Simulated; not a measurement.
# Ba3MgNb2O9, PBE: a self-consistent calculation at fixed positions

Program: an electronic-structure code (development build), plane waves with its own PAW datasets. The cell is disordered. It was generated, and needn't be a real material.

## Input

Lengths are in Å, energies in eV and positions fractional. Keys for the starting density, mixing and convergence are left out.

```yaml
crystal:
  lattice:
    - [6.408077, 0.269479, 0.443041]
    - [0.435043, 5.691787, 0.788402]
    - [0.251391, 0.168526, 5.766814]
  atoms:
    - { symbol: Ba, position: [0.696535, 0.292526, 0.061] }
    - { symbol: Ba, position: [0.309589, 0.65613, 0.808698] }
    - { symbol: Ba, position: [0.820015, 0.737648, 0.649105] }
    - { symbol: Mg, position: [0.651348, 0.224204, 0.580097] }
    - { symbol: Nb, position: [0.473124, 0.852543, 0.212989] }
    - { symbol: Nb, position: [0.047727, 0.910495, 0.17412] }
    - { symbol: O, position: [0.396194, 0.35104, 0.361624] }
    - { symbol: O, position: [0.846076, 0.446029, 0.375849] }
    - { symbol: O, position: [0.033999, 0.338689, 0.764137] }
    - { symbol: O, position: [0.425569, 0.014083, 0.537595] }
    - { symbol: O, position: [0.011546, 0.068047, 0.727616] }
    - { symbol: O, position: [0.311212, 0.286807, 0.635312] }
    - { symbol: O, position: [0.512803, 0.992799, 0.8396] }
    - { symbol: O, position: [0.947935, 0.57024, 0.124565] }
    - { symbol: O, position: [0.521564, 0.540531, 0.456178] }
kpoints:
  mp_grid: { grid: [3, 3, 3], shift: [0.5, 0.5, 0.0] }
magnetization:
  spin_polarized: false
scf:
  occupations: { method: fermi_dirac }
  lower_state_search: "off"
hamiltonian:
  pseudopotentials: { kind: paw }
  xc: pbe
basis:
  ecutwfc: 420
```

## Result

- Free energy: -33961.9649 eV per cell, -2264.1310 eV per atom (its zero depends on the PAW datasets)
- Energy extrapolated to zero smearing: -33961.7940 eV per cell
- Valence electrons: 120
- k-points at the start of the run: 14
- Spin: not polarised

Electrons near each atom are the smooth valence density's integral over a sphere (radii in Å: Ba 1.40, Mg 1.40, Nb 1.40, O 0.95). The spheres may overlap, only waves up to 11 Å⁻¹ are summed, and the values aren't ionic charges.

| Atom | Electrons |
|---|---|
| Ba 1 | 7.67 |
| Ba 2 | 7.64 |
| Ba 3 | 7.62 |
| Mg 4 | 9.89 |
| Nb 5 | 11.45 |
| Nb 6 | 11.30 |
| O 7 | 5.56 |
| O 8 | 5.63 |
| O 9 | 5.50 |
| O 10 | 5.60 |
| O 11 | 5.49 |
| O 12 | 5.53 |
| O 13 | 5.68 |
| O 14 | 5.55 |
| O 15 | 5.72 |

Long-wave Fourier components of the smooth valence density, as its integral over the cell times exp(-iG·r), in electrons:

| h k l | d, Å | Re | Im |
|---|---|---|---|
| 1 0 0 | 6.349 | -10.7 | 4.06 |
| 0 0 1 | 5.667 | -10.7 | 1.89 |
| 0 1 0 | 5.646 | 3.47 | -3.43 |
| 1 1 0 | 4.468 | 1.43 | -2.71 |
| 1 0 1 | 4.441 | 16.8 | -0.74 |
| 0 1 1 | 4.355 | 18.0 | 14.9 |
| 1 0 -1 | 4.043 | 10.8 | -3.71 |
| 1 -1 0 | 4.007 | -10.2 | -8.85 |
| 1 1 1 | 3.887 | -2.13 | -9.61 |
| 0 1 -1 | 3.719 | -6.32 | 8.83 |
| 1 -1 -1 | 3.355 | 2.46 | 3.36 |
| 1 1 -1 | 3.223 | 6.89 | 2.63 |
| 1 -1 1 | 3.195 | -19.2 | 6.14 |
| 2 0 0 | 3.175 | 22.0 | 8.31 |

This state isn't known to be the ground state.
